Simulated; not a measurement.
# Yb2Ba3ClO5, PBE: a self-consistent calculation at fixed positions

Program: an electronic-structure code (development build), plane waves with its own PAW datasets. The cell is a known structure type with other elements put in, then strained and with its atoms displaced. It was generated, and needn't be a real material.

## Input

Lengths are in Å, energies in eV and positions fractional. Keys for the starting density, mixing and convergence are left out.

```yaml
crystal:
  lattice:
    - [4.429772, -0.010212, -0.082836]
    - [-0.010212, 4.354726, -0.081666]
    - [-0.223346, -0.220191, 11.868693]
  atoms:
    - { symbol: Yb, position: [0.551345, 0.469902, 0.192953] }
    - { symbol: Yb, position: [0.504162, 0.523935, 0.830117] }
    - { symbol: Ba, position: [0.955639, 0.933174, 0.994547] }
    - { symbol: Ba, position: [0.992289, 0.979248, 0.341527] }
    - { symbol: Ba, position: [0.044811, 0.008678, 0.666826] }
    - { symbol: Cl, position: [0.532826, 0.471521, 0.501526] }
    - { symbol: O, position: [0.989933, 0.515874, 0.216556] }
    - { symbol: O, position: [0.514456, 0.992592, 0.195875] }
    - { symbol: O, position: [0.997403, 0.458235, 0.795862] }
    - { symbol: O, position: [0.493636, 0.013049, 0.808582] }
    - { symbol: O, position: [0.502825, 0.511134, 0.993862] }
kpoints:
  mp_grid: { grid: [4, 4, 2], shift: [0.5, 0.0, 0.5] }
magnetization:
  spin_polarized: false
scf:
  occupations: { method: fermi_dirac }
  lower_state_search: "off"
hamiltonian:
  pseudopotentials: { kind: paw }
  xc: pbe
basis:
  ecutwfc: 420
```

## Result

- Free energy: -49371.3097 eV per cell, -4488.3009 eV per atom (its zero depends on the PAW datasets)
- Energy extrapolated to zero smearing: -49371.1165 eV per cell
- Valence electrons: 115
- k-points at the start of the run: 16
- Spin: not polarised

Electrons near each atom are the smooth valence density's integral over a sphere (radii in Å: Yb 1.40, Ba 1.40, Cl 1.28, O 0.95). The spheres may overlap, only waves up to 11 Å⁻¹ are summed, and the values aren't ionic charges.

| Atom | Electrons |
|---|---|
| Yb 1 | 22.53 |
| Yb 2 | 22.62 |
| Ba 3 | 7.33 |
| Ba 4 | 7.43 |
| Ba 5 | 7.43 |
| Cl 6 | 6.18 |
| O 7 | 5.71 |
| O 8 | 5.66 |
| O 9 | 5.64 |
| O 10 | 5.67 |
| O 11 | 5.69 |

Long-wave Fourier components of the smooth valence density, as its integral over the cell times exp(-iG·r), in electrons:

| h k l | d, Å | Re | Im |
|---|---|---|---|
| 0 0 1 | 11.856 | 25.4 | -0.70 |
| 0 0 2 | 5.928 | -34.1 | 6.22 |
| 1 0 0 | 4.427 | -31.9 | 8.89 |
| 0 1 0 | 4.352 | -32.2 | 0.42 |
| 1 0 -1 | 4.200 | -25.3 | 3.67 |
| 0 1 -1 | 4.136 | -13.1 | 1.72 |
| 1 0 1 | 4.097 | -9.98 | 3.74 |
| 0 1 1 | 4.037 | -18.3 | 4.23 |
| 0 0 3 | 3.952 | -35.9 | 9.52 |
| 1 0 -2 | 3.613 | 9.84 | 0.80 |
| 0 1 -2 | 3.573 | 18.6 | 6.84 |
| 1 0 2 | 3.485 | 14.7 | -5.53 |
| 0 1 2 | 3.447 | 10.5 | -0.55 |
| 1 -1 0 | 3.113 | 31.8 | -8.49 |

This state isn't known to be the ground state.
